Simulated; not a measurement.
# Rb2Te2Au2, PBE: a self-consistent calculation at fixed positions

Program: an electronic-structure code (development build), plane waves with its own PAW datasets. The cell matches entry 1510282 of the Crystallography Open Database, at 0.971 times its volume per atom.

## Input

Lengths are in Å, energies in eV and positions fractional. Keys for the starting density, mixing and convergence are left out.

```yaml
crystal:
  lattice:
    - [4.635382, 0.0, 0.0]
    - [-2.317691, 4.01436, 0.0]
    - [0.0, 0.0, 10.27477]
  atoms:
    - { symbol: Rb, position: [0.0, 0.0, 0.0] }
    - { symbol: Rb, position: [0.0, 0.0, 0.5] }
    - { symbol: Te, position: [0.3333, 0.6667, 0.75] }
    - { symbol: Te, position: [0.6666, 0.3333, 0.25] }
    - { symbol: Au, position: [0.3333, 0.6667, 0.25] }
    - { symbol: Au, position: [0.6666, 0.3333, 0.75] }
kpoints:
  mp_grid: { grid: [5, 5, 2], shift: [0.0, 0.0, 0.0] }
magnetization:
  spin_polarized: false
scf:
  occupations: { method: fermi_dirac }
  lower_state_search: "off"
hamiltonian:
  pseudopotentials: { kind: paw }
  xc: pbe
basis:
  ecutwfc: 420
```

## Result

- Free energy: -46797.0947 eV per cell, -7799.5158 eV per atom (its zero depends on the PAW datasets)
- Energy extrapolated to zero smearing: -46797.0833 eV per cell
- Valence electrons: 88
- k-points at the start of the run: 18
- Spin: not polarised

Electrons near each atom are the smooth valence density's integral over a sphere (radii in Å: Rb 1.40, Te 1.40, Au 1.40). The spheres may overlap, only waves up to 11 Å⁻¹ are summed, and the values aren't ionic charges.

| Atom | Electrons |
|---|---|
| Rb 1 | 7.47 |
| Rb 2 | 7.47 |
| Te 3 | 14.22 |
| Te 4 | 14.22 |
| Au 5 | 17.91 |
| Au 6 | 17.91 |

Long-wave Fourier components of the smooth valence density, as the integral over the cell of the density times exp(-iG·r), in electrons:

| h k l | d, Å | Re | Im |
|---|---|---|---|
| 0 0 2 | 5.137 | -44.9 | 0.00 |
| 0 1 0 | 4.014 | -14.8 | 0.00 |
| 1 0 0 | 4.014 | -14.8 | -0.01 |
| 1 -1 0 | 4.014 | -14.8 | -0.01 |
| 0 1 1 | 3.739 | 4.62 | 0.00 |
| 0 1 -1 | 3.739 | -4.62 | 0.00 |
| 1 0 1 | 3.739 | -4.62 | 0.00 |
| 1 0 -1 | 3.739 | 4.62 | 0.00 |
| 1 -1 1 | 3.739 | 4.62 | 0.00 |
| 1 -1 -1 | 3.739 | -4.62 | 0.00 |
| 0 1 2 | 3.163 | 30.9 | 0.00 |
| 0 1 -2 | 3.163 | 30.9 | 0.00 |
| 1 0 2 | 3.163 | 30.9 | 0.01 |
| 1 0 -2 | 3.163 | 30.9 | 0.01 |

This state isn't known to be the ground state.
